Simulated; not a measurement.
# Pb4O4H2I2Br, r2SCAN: a self-consistent calculation at fixed positions

Program: an electronic-structure code (development build), plane waves with its own PAW datasets. The cell is a crystal's, with a point defect. It was generated, and needn't be a real material.

## Input

Lengths are in Å, energies in eV and positions fractional. Keys for the starting density, mixing and convergence are left out.

```yaml
crystal:
  lattice:
    - [0.198829, 4.353223, -0.007866]
    - [6.808761, -1.843952, 0.207203]
    - [3.138336, 0.181148, -9.283276]
  atoms:
    - { symbol: Pb, position: [0.652496, 0.300841, 0.459604] }
    - { symbol: Pb, position: [0.337247, 0.698084, 0.539944] }
    - { symbol: Pb, position: [0.670924, 0.332244, 0.859909] }
    - { symbol: Pb, position: [0.342197, 0.671704, 0.146826] }
    - { symbol: O, position: [0.749174, 0.4948, 0.611665] }
    - { symbol: O, position: [0.249515, 0.503366, 0.393661] }
    - { symbol: O, position: [0.738428, 0.479987, 0.172478] }
    - { symbol: O, position: [0.253989, 0.516032, 0.825649] }
    - { symbol: H, position: [0.6879, 0.382451, 0.118951] }
    - { symbol: H, position: [0.313198, 0.626884, 0.881986] }
    - { symbol: I, position: [0.491625, 0.984443, 0.76491] }
    - { symbol: I, position: [0.498578, 0.012122, 0.230535] }
    - { symbol: Br, position: [0.915722, 0.99093, 0.025075] }
kpoints:
  mp_grid: { grid: [4, 3, 2], shift: [0.5, 0.0, 0.0] }
magnetization:
  spin_polarized: false
scf:
  occupations: { method: methfessel_paxton, width: 0.145 }
  lower_state_search: "off"
hamiltonian:
  pseudopotentials: { kind: paw }
  xc: r2scan
basis:
  ecutwfc: 500
```

## Result

- Free energy: -67836.8236 eV per cell, -5218.2172 eV per atom (its zero depends on the PAW datasets)
- Energy extrapolated to zero smearing: -67836.8208 eV per cell
- Valence electrons: 123
- k-points at the start of the run: 12
- Spin: not polarised

Electrons near each atom are the smooth valence density's integral over a sphere (radii in Å: Pb 1.40, O 0.95, H 0.66, I 1.40, Br 1.40). The spheres may overlap, only waves up to 11 Å⁻¹ are summed, and the values aren't ionic charges.

| Atom | Electrons |
|---|---|
| Pb 1 | 11.84 |
| Pb 2 | 11.85 |
| Pb 3 | 11.92 |
| Pb 4 | 11.97 |
| O 5 | 5.58 |
| O 6 | 5.60 |
| O 7 | 5.81 |
| O 8 | 5.72 |
| H 9 | 1.07 |
| H 10 | 0.84 |
| I 11 | 15.18 |
| I 12 | 15.21 |
| Br 13 | 6.21 |

Long-wave Fourier components of the smooth valence density, as its integral over the cell times exp(-iG·r), in electrons:

| h k l | d, Å | Re | Im |
|---|---|---|---|
| 0 0 1 | 9.371 | -1.47 | -1.11 |
| 0 1 0 | 6.591 | -7.41 | 0.61 |
| 0 1 1 | 6.326 | 18.0 | -0.95 |
| 0 1 -1 | 4.777 | 5.09 | 0.98 |
| 0 0 2 | 4.686 | -12.1 | -2.16 |
| 0 1 2 | 4.484 | 3.31 | -3.00 |
| 1 0 0 | 4.232 | -43.5 | 1.53 |
| 1 -1 0 | 4.018 | -43.8 | 1.34 |
| 1 0 1 | 4.012 | 0.04 | 3.40 |
| 1 -1 -1 | 3.807 | 1.67 | 2.87 |
| 1 0 -1 | 3.719 | 8.38 | 2.52 |
| 1 -1 1 | 3.589 | 9.45 | 0.62 |
| 0 2 1 | 3.438 | 0.28 | 0.92 |
| 0 1 -2 | 3.382 | -37.4 | 1.17 |

This state isn't known to be the ground state.
